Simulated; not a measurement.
# GeOSr3, r2SCAN with spin-orbit coupling: a self-consistent calculation at fixed positions

Program: an electronic-structure code (development build), plane waves with its own PAW datasets. The cell is a known structure type with other elements put in, then strained and with its atoms displaced. It was generated, and needn't be a real material.

## Input

Lengths are in Å, energies in eV and positions fractional. Keys for the starting density, mixing and convergence are left out.

```yaml
crystal:
  lattice:
    - [4.916475, 0.083473, 0.037309]
    - [0.083473, 4.908365, 0.007044]
    - [0.037309, 0.007044, 4.97111]
  atoms:
    - { symbol: Ge, position: [0.965249, 0.006511, 0.991059] }
    - { symbol: O, position: [0.512116, 0.52438, 0.431304] }
    - { symbol: Sr, position: [0.990549, 0.497702, 0.521608] }
    - { symbol: Sr, position: [0.448743, 0.999715, 0.518056] }
    - { symbol: Sr, position: [0.502776, 0.5036, 0.999794] }
kpoints:
  mp_grid: { grid: [4, 4, 4], shift: [0.0, 0.5, 0.5] }
magnetization:
  noncollinear: true
  spin_orbit: true
scf:
  occupations: { method: fermi_dirac }
hamiltonian:
  pseudopotentials: { kind: paw_fr }
  xc: r2scan
basis:
  ecutwfc: 500
```

## Result

- Free energy: -15525.6427 eV per cell, -3105.1285 eV per atom (its zero depends on the PAW datasets)
- Energy extrapolated to zero smearing: -15525.6417 eV per cell
- Valence electrons: 50
- k-points at the start of the run: 32
- Spin: spinor wavefunctions, with every site's spin moment under 0.01 μB

Electrons near each atom are the smooth valence density's integral over a sphere (radii in Å: Ge 1.40, O 0.95, Sr 1.40). The spheres may overlap, only waves up to 11 Å⁻¹ are summed, and the values aren't ionic charges.

| Atom | Electrons |
|---|---|
| Ge 1 | 12.89 |
| O 2 | 5.75 |
| Sr 3 | 8.12 |
| Sr 4 | 8.13 |
| Sr 5 | 8.23 |

Long-wave Fourier components of the smooth valence density, as its integral over the cell times exp(-iG·r), in electrons:

| h k l | d, Å | Re | Im |
|---|---|---|---|
| 0 0 1 | 4.971 | 0.25 | 0.12 |
| 1 0 0 | 4.914 | -0.29 | 1.40 |
| 0 1 0 | 4.906 | -0.32 | 0.43 |
| 1 1 0 | 3.532 | 10.2 | -1.64 |
| 1 0 1 | 3.521 | 9.37 | 6.29 |
| 0 1 1 | 3.496 | 9.94 | 1.63 |
| 0 1 -1 | 3.487 | 9.21 | -3.52 |
| 1 0 -1 | 3.469 | 8.95 | 0.54 |
| 1 -1 0 | 3.414 | 10.0 | 1.19 |
| 1 1 1 | 2.897 | 18.0 | 1.78 |
| 1 1 -1 | 2.862 | 18.4 | 6.44 |
| 1 -1 1 | 2.826 | 17.7 | 1.25 |
| 1 -1 -1 | 2.803 | 17.2 | 5.95 |
| 0 0 2 | 2.485 | 21.6 | 2.30 |

This state isn't known to be the ground state.
